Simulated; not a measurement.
# Tb3Cd3SiIn2, r2SCAN: a self-consistent calculation at fixed positions

Program: an electronic-structure code (development build), plane waves with its own PAW datasets. The cell is a known structure type with other elements put in, at an estimated volume. It was generated, and needn't be a real material.

## Input

Lengths are in Å, energies in eV and positions fractional. Keys for the starting density, mixing and convergence are left out.

```yaml
crystal:
  lattice:
    - [7.70542, 0.0, 0.0]
    - [-3.85271, 6.673092, 0.0]
    - [0.0, 0.0, 4.71144]
  atoms:
    - { symbol: Tb, position: [0.564, 0.0, 0.5] }
    - { symbol: Tb, position: [0.436, 0.436, 0.5] }
    - { symbol: Tb, position: [0.0, 0.564, 0.5] }
    - { symbol: Cd, position: [0.244, 0.0, 0.0] }
    - { symbol: Cd, position: [0.756, 0.756, 0.0] }
    - { symbol: Cd, position: [0.0, 0.244, 0.0] }
    - { symbol: Si, position: [0.0, 0.0, 0.5] }
    - { symbol: In, position: [0.3333, 0.6667, 0.0] }
    - { symbol: In, position: [0.6667, 0.3333, 0.0] }
kpoints:
  mp_grid: { grid: [3, 3, 4], shift: [0.0, 0.0, 0.5] }
magnetization:
  spin_polarized: false
scf:
  occupations: { method: methfessel_paxton, width: 0.2453 }
hamiltonian:
  pseudopotentials: { kind: paw }
  xc: r2scan
basis:
  ecutwfc: 500
```

## Result

- Free energy: -66524.7247 eV per cell, -7391.6361 eV per atom (its zero depends on the PAW datasets)
- Energy extrapolated to zero smearing: -66524.7207 eV per cell
- Valence electrons: 147
- k-points at the start of the run: 18 (the crystal's symmetry wasn't imposed)
- Spin: not polarised

Electrons near each atom are the smooth valence density's integral over a sphere (radii in Å: Tb 1.40, Cd 1.40, Si 1.40, In 1.40). The spheres may overlap, only waves up to 11 Å⁻¹ are summed, and the values aren't ionic charges.

| Atom | Electrons |
|---|---|
| Tb 1 | 16.69 |
| Tb 2 | 16.69 |
| Tb 3 | 16.69 |
| Cd 4 | 18.72 |
| Cd 5 | 18.72 |
| Cd 6 | 18.72 |
| Si 7 | 2.97 |
| In 8 | 11.61 |
| In 9 | 11.61 |

Long-wave Fourier components of the smooth valence density, as its integral over the cell times exp(-iG·r), in electrons:

| h k l | d, Å | Re | Im |
|---|---|---|---|
| 0 1 0 | 6.673 | -2.83 | 0.00 |
| 1 0 0 | 6.673 | -2.83 | 0.00 |
| 1 -1 0 | 6.673 | -2.85 | 0.00 |
| 0 0 1 | 4.711 | 23.3 | 0.00 |
| 1 1 0 | 3.853 | -9.47 | -9.40 |
| 1 -2 0 | 3.853 | -9.47 | -9.40 |
| 2 -1 0 | 3.853 | -9.47 | 9.40 |
| 0 1 1 | 3.849 | 17.0 | 0.00 |
| 0 1 -1 | 3.849 | 17.0 | 0.00 |
| 1 0 1 | 3.849 | 17.0 | 0.00 |
| 1 0 -1 | 3.849 | 17.0 | 0.00 |
| 1 -1 1 | 3.849 | 17.0 | 0.00 |
| 1 -1 -1 | 3.849 | 17.0 | 0.00 |
| 0 2 0 | 3.337 | 8.39 | 0.00 |

This state isn't known to be the ground state.
